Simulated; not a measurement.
# Ge3LaCo, a composed functional: a self-consistent calculation at fixed positions

Program: an electronic-structure code (development build), plane waves with its own PAW datasets. The cell matches entry 1527923 of the Crystallography Open Database, at 0.983 times its volume per atom.

## Input

Lengths are in Å, energies in eV and positions fractional. Keys for the starting density, mixing and convergence are left out.

```yaml
crystal:
  lattice:
    - [0.0, 4.324227, 0.0]
    - [4.324227, 0.0, 0.0]
    - [2.162113, 2.162113, -4.905055]
  atoms:
    - { symbol: Ge, position: [0.7702, 0.7702, 0.4596] }
    - { symbol: La, position: [0.3361, 0.3361, 0.3278] }
    - { symbol: Ge, position: [0.6008, 0.1008, 0.7984] }
    - { symbol: Ge, position: [0.1008, 0.6008, 0.7984] }
    - { symbol: Co, position: [0.0, 0.0, 0.0], spin: 3.0 }
kpoints:
  mp_grid: { grid: [3, 3, 2], shift: [0, 0, 0] }
magnetization:
  spin_polarized: true
scf:
  occupations: { method: fermi_dirac }
hamiltonian:
  pseudopotentials: { kind: paw }
  xc: { exchange: pbe, correlation: pbe, exx: { coeff: 0.148 } }
basis:
  ecutwfc: 420
```

## Result

The hybrid ran on the mesh above. Its free energy and density were then corrected to a 5×5×4 mesh, by adding the change that a PBE run showed between the two meshes.

- Free energy: -24266.2418 eV per cell, -4853.2484 eV per atom (its zero depends on the PAW datasets)
- Valence electrons: 70
- k-points at the start of the run: 8
- Spin: collinear
- Total spin moment of the cell: about 0.3 μB

Electrons near each atom are the smooth valence density's integral over a sphere (radii in Å: Ge 1.40, La 1.40, Co 1.39). The spheres may overlap, only waves up to 11 Å⁻¹ are summed, and the values aren't ionic charges. The spin moments are the program's own, from other spheres that don't overlap.

| Atom | Electrons | Spin moment, μB |
|---|---|---|
| Ge 1 | 13.11 | 0.03 |
| La 2 | 8.29 | 0.02 |
| Ge 3 | 13.06 | 0.01 |
| Ge 4 | 13.06 | 0.01 |
| Co 5 | 17.12 | 0.14 |

Long-wave Fourier components of the smooth valence density, as its integral over the cell times exp(-iG·r), in electrons:

| h k l | d, Å | Re | Im |
|---|---|---|---|
| 0 0 1 | 4.905 | 7.31 | 13.4 |
| 0 1 0 | 3.957 | 12.7 | 5.94 |
| 1 0 0 | 3.957 | 12.7 | 5.94 |
| 0 1 1 | 3.957 | 12.7 | -5.94 |
| 1 0 1 | 3.957 | 12.7 | -5.94 |
| 1 1 1 | 3.058 | 7.08 | 0.00 |
| 1 -1 0 | 3.058 | 7.08 | 0.00 |
| 0 1 2 | 2.608 | 11.4 | 8.40 |
| 0 1 -1 | 2.608 | 11.4 | -8.40 |
| 1 0 2 | 2.608 | 11.4 | 8.40 |
| 1 0 -1 | 2.608 | 11.4 | -8.40 |
| 1 1 0 | 2.595 | -3.59 | 21.7 |
| 1 1 2 | 2.595 | -3.59 | -21.7 |
| 1 -1 1 | 2.595 | -3.59 | -21.7 |

This state isn't known to be the ground state.
